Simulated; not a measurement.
# Ba2S6Ta2, PBE: a self-consistent calculation at fixed positions

Program: an electronic-structure code (development build), plane waves with its own PAW datasets. The cell is strained, with displaced atoms. It was generated, and needn't be a real material.

## Input

Lengths are in Å, energies in eV and positions fractional. Keys for the starting density, mixing and convergence are left out.

```yaml
crystal:
  lattice:
    - [6.895865, -0.002397, 0.217111]
    - [-3.450008, 5.869702, -0.315532]
    - [0.182163, -0.200524, 5.740424]
  atoms:
    - { symbol: Ba, position: [0.338705, 0.665745, 0.741423] }
    - { symbol: Ba, position: [0.660036, 0.332982, 0.238942] }
    - { symbol: S, position: [0.183834, 0.343557, 0.251935] }
    - { symbol: S, position: [0.829205, 0.161249, 0.756154] }
    - { symbol: S, position: [0.650632, 0.816501, 0.258211] }
    - { symbol: S, position: [0.812917, 0.658458, 0.749624] }
    - { symbol: S, position: [0.169345, 0.828734, 0.24932] }
    - { symbol: S, position: [0.352378, 0.179919, 0.754399] }
    - { symbol: Ta, position: [0.996836, 0.000602, 0.98577] }
    - { symbol: Ta, position: [0.990142, 0.991997, 0.499995] }
kpoints:
  mp_grid: { grid: [3, 3, 3], shift: [0.5, 0.5, 0.0] }
magnetization:
  spin_polarized: false
scf:
  occupations: { method: fermi_dirac, width: 0.0508 }
  lower_state_search: "off"
hamiltonian:
  pseudopotentials: { kind: paw }
  xc: pbe
basis:
  ecutwfc: 420
```

## Result

- Free energy: -37190.6254 eV per cell, -3719.0625 eV per atom (its zero depends on the PAW datasets)
- Energy extrapolated to zero smearing: -37190.6145 eV per cell
- Valence electrons: 82
- k-points at the start of the run: 14
- Spin: not polarised

Electrons near each atom are the smooth valence density's integral over a sphere (radii in Å: Ba 1.40, S 1.32, Ta 1.40). The spheres may overlap, only waves up to 11 Å⁻¹ are summed, and the values aren't ionic charges.

| Atom | Electrons |
|---|---|
| Ba 1 | 7.31 |
| Ba 2 | 7.31 |
| S 3 | 5.43 |
| S 4 | 5.53 |
| S 5 | 5.43 |
| S 6 | 5.50 |
| S 7 | 5.43 |
| S 8 | 5.40 |
| Ta 9 | 11.35 |
| Ta 10 | 11.36 |

Long-wave Fourier components of the smooth valence density, as its integral over the cell times exp(-iG·r), in electrons:

| h k l | d, Å | Re | Im |
|---|---|---|---|
| 1 0 0 | 5.943 | 16.3 | 0.91 |
| 1 -1 0 | 5.929 | 19.7 | 0.49 |
| 0 1 0 | 5.858 | 17.6 | 0.70 |
| 0 0 1 | 5.721 | 0.08 | 0.90 |
| 1 -1 1 | 4.316 | -3.13 | 0.28 |
| 0 1 -1 | 4.244 | 1.89 | -2.61 |
| 1 0 1 | 4.161 | 1.22 | 0.75 |
| 1 0 -1 | 4.083 | -1.07 | -0.55 |
| 0 1 1 | 3.957 | -1.62 | -0.29 |
| 1 -1 -1 | 3.944 | 2.26 | -1.58 |
| 2 -1 0 | 3.443 | 16.9 | 1.46 |
| 1 1 0 | 3.401 | 16.9 | 1.24 |
| 1 -2 0 | 3.393 | 16.7 | -0.09 |
| 1 -2 1 | 3.044 | -0.15 | 1.13 |

This state isn't known to be the ground state.
